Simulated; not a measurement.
# CdO, a composed functional: a self-consistent calculation at fixed positions

Program: an electronic-structure code (development build), plane waves with its own PAW datasets. The cell matches entry 1011003 of the Crystallography Open Database, at 0.985 times its volume per atom.

## Input

Lengths are in Å, energies in eV and positions fractional. Keys for the starting density, mixing and convergence are left out.

```yaml
crystal:
  lattice:
    - [0.0, 2.337978, 2.337978]
    - [2.337978, 0.0, 2.337978]
    - [2.337978, 2.337978, 0.0]
  atoms:
    - { symbol: Cd, position: [0.0, 0.0, 0.0] }
    - { symbol: O, position: [0.5, 0.5, 0.5] }
kpoints:
  mp_grid: { grid: [7, 7, 7], shift: [0.0, 0.0, 0.0] }
magnetization:
  spin_polarized: false
scf:
  occupations: { method: cold, width: 0.0256 }
  lower_state_search: "off"
hamiltonian:
  pseudopotentials: { kind: paw }
  xc: { exchange: r2scan, correlation: pbesol }
basis:
  ecutwfc: 500
```

## Result

- Free energy: -8846.9369 eV per cell, -4423.4685 eV per atom (its zero depends on the PAW datasets)
- Energy extrapolated to zero smearing: -8846.9369 eV per cell
- Valence electrons: 26
- k-points at the start of the run: 20
- Spin: not polarised

Electrons near each atom are the smooth valence density's integral over a sphere (radii in Å: Cd 1.40, O 0.95). The spheres may overlap, only waves up to 11 Å⁻¹ are summed, and the values aren't ionic charges.

| Atom | Electrons |
|---|---|
| Cd 1 | 18.71 |
| O 2 | 5.67 |

Long-wave Fourier components of the smooth valence density, as its integral over the cell times exp(-iG·r), in electrons:

| h k l | d, Å | Re | Im |
|---|---|---|---|
| 1 1 1 | 2.700 | 8.31 | 0.00 |
| 0 0 1 | 2.700 | 8.31 | 0.00 |
| 0 1 0 | 2.700 | 8.31 | 0.00 |
| 1 0 0 | 2.700 | 8.31 | 0.00 |
| 0 1 1 | 2.338 | 14.8 | 0.00 |
| 1 0 1 | 2.338 | 14.8 | 0.00 |
| 1 1 0 | 2.338 | 14.8 | 0.00 |
| 1 1 2 | 1.653 | 9.26 | 0.00 |
| 1 2 1 | 1.653 | 9.26 | 0.00 |
| 1 -1 0 | 1.653 | 9.26 | 0.00 |
| 2 1 1 | 1.653 | 9.26 | 0.00 |
| 0 1 -1 | 1.653 | 9.26 | 0.00 |
| 1 0 -1 | 1.653 | 9.26 | 0.00 |
| 0 1 2 | 1.410 | 3.70 | 0.00 |

This state isn't known to be the ground state.
